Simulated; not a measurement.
# Nb6Si2, RPBE with spin-orbit coupling: a self-consistent calculation at fixed positions

Program: an electronic-structure code (development build), plane waves with its own PAW datasets. The cell is a known structure type with other elements put in, at an estimated volume. It was generated, and needn't be a real material.

## Input

Lengths are in Å, energies in eV and positions fractional. Keys for the starting density, mixing and convergence are left out.

```yaml
crystal:
  lattice:
    - [5.141216, 0.0, 0.0]
    - [0.0, 5.141216, 0.0]
    - [0.0, 0.0, 5.141216]
  atoms:
    - { symbol: Nb, position: [0.25, 0.0, 0.5], spin: 1, spin_axis: [0.0, 0.0, 1.0] }
    - { symbol: Nb, position: [0.5, 0.75, 0.0], spin: 1, spin_axis: [0.0, 0.0, 1.0] }
    - { symbol: Nb, position: [0.75, 0.0, 0.5], spin: 1, spin_axis: [0.0, 0.0, 1.0] }
    - { symbol: Nb, position: [0.5, 0.25, 0.0], spin: 1, spin_axis: [0.0, 0.0, 1.0] }
    - { symbol: Nb, position: [0.0, 0.5, 0.75], spin: 1, spin_axis: [0.0, 0.0, 1.0] }
    - { symbol: Nb, position: [0.0, 0.5, 0.25], spin: 1, spin_axis: [0.0, 0.0, 1.0] }
    - { symbol: Si, position: [0.0, 0.0, 0.0] }
    - { symbol: Si, position: [0.5, 0.5, 0.5] }
kpoints:
  mp_grid: { grid: [4, 4, 4], shift: [0.0, 0.0, 0.0] }
magnetization:
  noncollinear: true
  spin_orbit: true
scf:
  occupations: { method: methfessel_paxton, width: 0.0482 }
hamiltonian:
  pseudopotentials: { kind: paw_fr }
  xc: rpbe
basis:
  ecutwfc: 420
```

## Result

- Free energy: -28641.8732 eV per cell, -3580.2341 eV per atom (its zero depends on the PAW datasets)
- Energy extrapolated to zero smearing: -28641.8731 eV per cell
- Valence electrons: 86
- k-points at the start of the run: 18
- Spin: spinor wavefunctions, with every site's spin moment under 0.01 μB

Electrons near each atom are the smooth valence density's integral over a sphere (radii in Å: Nb 1.40, Si 1.40). The spheres may overlap, only waves up to 11 Å⁻¹ are summed, and the values aren't ionic charges.

| Atom | Electrons |
|---|---|
| Nb 1 | 11.52 |
| Nb 2 | 11.52 |
| Nb 3 | 11.52 |
| Nb 4 | 11.52 |
| Nb 5 | 11.52 |
| Nb 6 | 11.52 |
| Si 7 | 3.48 |
| Si 8 | 3.48 |

Long-wave Fourier components of the smooth valence density, as its integral over the cell times exp(-iG·r), in electrons:

| h k l | d, Å | Re | Im |
|---|---|---|---|
| 0 1 1 | 3.635 | -13.1 | 0.00 |
| 0 1 -1 | 3.635 | -13.1 | 0.00 |
| 1 0 1 | 3.635 | -13.1 | 0.00 |
| 1 0 -1 | 3.635 | -13.1 | 0.00 |
| 1 1 0 | 3.635 | -13.1 | 0.00 |
| 1 -1 0 | 3.635 | -13.1 | 0.00 |
| 0 0 2 | 2.571 | 12.4 | 0.00 |
| 0 2 0 | 2.571 | 12.4 | 0.00 |
| 2 0 0 | 2.571 | 12.4 | 0.00 |
| 0 1 2 | 2.299 | 18.8 | 0.00 |
| 0 1 -2 | 2.299 | 18.8 | 0.00 |
| 0 2 1 | 2.299 | -18.8 | 0.00 |
| 0 2 -1 | 2.299 | -18.8 | 0.00 |
| 1 0 2 | 2.299 | -18.8 | 0.00 |

This state isn't known to be the ground state.
